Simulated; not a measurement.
# CsF3Co, B3LYP: a self-consistent calculation at fixed positions

Program: an electronic-structure code (development build), plane waves with its own PAW datasets. The cell is a known structure type with other elements put in, then strained and with its atoms displaced. It was generated, and needn't be a real material.

## Input

Lengths are in Å, energies in eV and positions fractional. Keys for the starting density, mixing and convergence are left out.

```yaml
crystal:
  lattice:
    - [4.238994, 0.018995, -0.002689]
    - [0.018995, 4.27591, 0.031878]
    - [-0.002689, 0.031878, 4.177627]
  atoms:
    - { symbol: Cs, position: [0.981257, 0.970129, 0.945803] }
    - { symbol: F, position: [0.047363, 0.494761, 0.515582] }
    - { symbol: F, position: [0.53344, 0.968925, 0.468095] }
    - { symbol: F, position: [0.474227, 0.471113, 0.007949] }
    - { symbol: Co, position: [0.515377, 0.538899, 0.53201], spin: 3.0 }
kpoints:
  mp_grid: { grid: [3, 3, 3], shift: [0, 0, 0] }
magnetization:
  spin_polarized: true
scf:
  occupations: { method: gaussian, width: 0.1539 }
hamiltonian:
  pseudopotentials: { kind: paw }
  xc: b3lyp
basis:
  ecutwfc: 420
```

## Result

The hybrid ran on the mesh above. Its free energy and density were then corrected to a 4×4×4 mesh, by adding the change that a BLYP run showed between the two meshes.

- Free energy: -13254.9865 eV per cell, -2650.9973 eV per atom (its zero depends on the PAW datasets)
- Valence electrons: 47
- k-points at the start of the run: 14
- Spin: collinear
- Total spin moment of the cell: about 3.0 μB

Electrons near each atom are the smooth valence density's integral over a sphere (radii in Å: Cs 1.40, F 0.96, Co 1.39). The spheres may overlap, only waves up to 11 Å⁻¹ are summed, and the values aren't ionic charges. The spin moments are the program's own, from other spheres that don't overlap.

| Atom | Electrons | Spin moment, μB |
|---|---|---|
| Cs 1 | 6.77 | 0.00 |
| F 2 | 6.76 | 0.06 |
| F 3 | 6.77 | 0.07 |
| F 4 | 6.75 | 0.06 |
| Co 5 | 16.38 | 2.52 |

Long-wave Fourier components of the smooth valence density, as its integral over the cell times exp(-iG·r), in electrons:

| h k l | d, Å | Re | Im |
|---|---|---|---|
| 0 1 0 | 4.275 | -15.1 | 4.26 |
| 1 0 0 | 4.239 | -15.4 | 0.39 |
| 0 0 1 | 4.177 | -15.2 | 3.50 |
| 1 1 0 | 3.024 | 8.90 | 0.15 |
| 0 1 1 | 3.011 | 8.73 | -7.10 |
| 1 -1 0 | 2.997 | 10.5 | 5.52 |
| 1 0 -1 | 2.977 | 9.44 | -1.61 |
| 1 0 1 | 2.973 | 9.34 | -0.85 |
| 0 1 -1 | 2.966 | 9.79 | -1.51 |
| 1 1 1 | 2.461 | 5.91 | 7.45 |
| 1 -1 -1 | 2.448 | 4.70 | -8.29 |
| 1 1 -1 | 2.438 | 4.71 | 1.51 |
| 1 -1 1 | 2.422 | 4.48 | -2.30 |
| 0 2 0 | 2.138 | 22.2 | -0.99 |

This state isn't known to be the ground state. A hybrid can settle in a wrong state on a partly filled d or f shell, so these values are doubtful.
